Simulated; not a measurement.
# Ga2, PBE: a self-consistent calculation at fixed positions

Program: an electronic-structure code (development build), plane waves with its own PAW datasets. The cell is strained, with displaced atoms. It was generated, and needn't be a real material.

## Input

Lengths are in Å, energies in eV and positions fractional. Keys for the starting density, mixing and convergence are left out.

```yaml
crystal:
  lattice:
    - [-1.407812, 1.474105, 2.112444]
    - [2.823469, -0.018919, 0.016858]
    - [1.369974, 4.226351, -2.012843]
  atoms:
    - { symbol: Ga, position: [0.992712, 0.985632, 0.011208] }
    - { symbol: Ga, position: [0.492877, 0.008798, 0.487087] }
kpoints:
  mp_grid: { grid: [7, 8, 4], shift: [0.5, 0.0, 0.0] }
magnetization:
  spin_polarized: false
scf:
  occupations: { method: gaussian, width: 0.2551 }
  lower_state_search: "off"
hamiltonian:
  pseudopotentials: { kind: paw }
  xc: pbe
basis:
  ecutwfc: 420
```

## Result

- Free energy: -7565.8655 eV per cell, -3782.9327 eV per atom (its zero depends on the PAW datasets)
- Energy extrapolated to zero smearing: -7565.8529 eV per cell
- Valence electrons: 26
- k-points at the start of the run: 114
- Spin: not polarised

Electrons near each atom are the smooth valence density's integral over a sphere (radii in Å: Ga 1.40). The spheres may overlap, only waves up to 11 Å⁻¹ are summed, and the values aren't ionic charges.

| Atom | Electrons |
|---|---|
| Ga 1 | 11.94 |
| Ga 2 | 11.94 |

Long-wave Fourier components of the smooth valence density, as its integral over the cell times exp(-iG·r), in electrons:

| h k l | d, Å | Re | Im |
|---|---|---|---|
| 0 0 1 | 4.633 | 0.01 | -1.65 |
| 1 -1 0 | 2.437 | 0.03 | -1.16 |
| 0 1 1 | 2.428 | 0.00 | -0.05 |
| 1 0 1 | 2.397 | 15.7 | 0.80 |
| 0 1 0 | 2.355 | 15.5 | 0.27 |
| 1 -1 -1 | 2.328 | 15.5 | 0.35 |
| 0 0 2 | 2.317 | 15.2 | 0.16 |
| 1 0 -1 | 2.095 | 14.3 | 0.57 |
| 1 -1 1 | 2.019 | 13.8 | 0.46 |
| 0 1 2 | 1.992 | 13.7 | 0.39 |
| 0 1 -1 | 1.876 | -0.02 | 1.95 |
| 1 0 2 | 1.867 | 0.11 | -1.97 |
| 1 -1 -2 | 1.844 | -0.02 | 1.04 |
| 1 0 -2 | 1.592 | -0.06 | 1.73 |

This state isn't known to be the ground state.
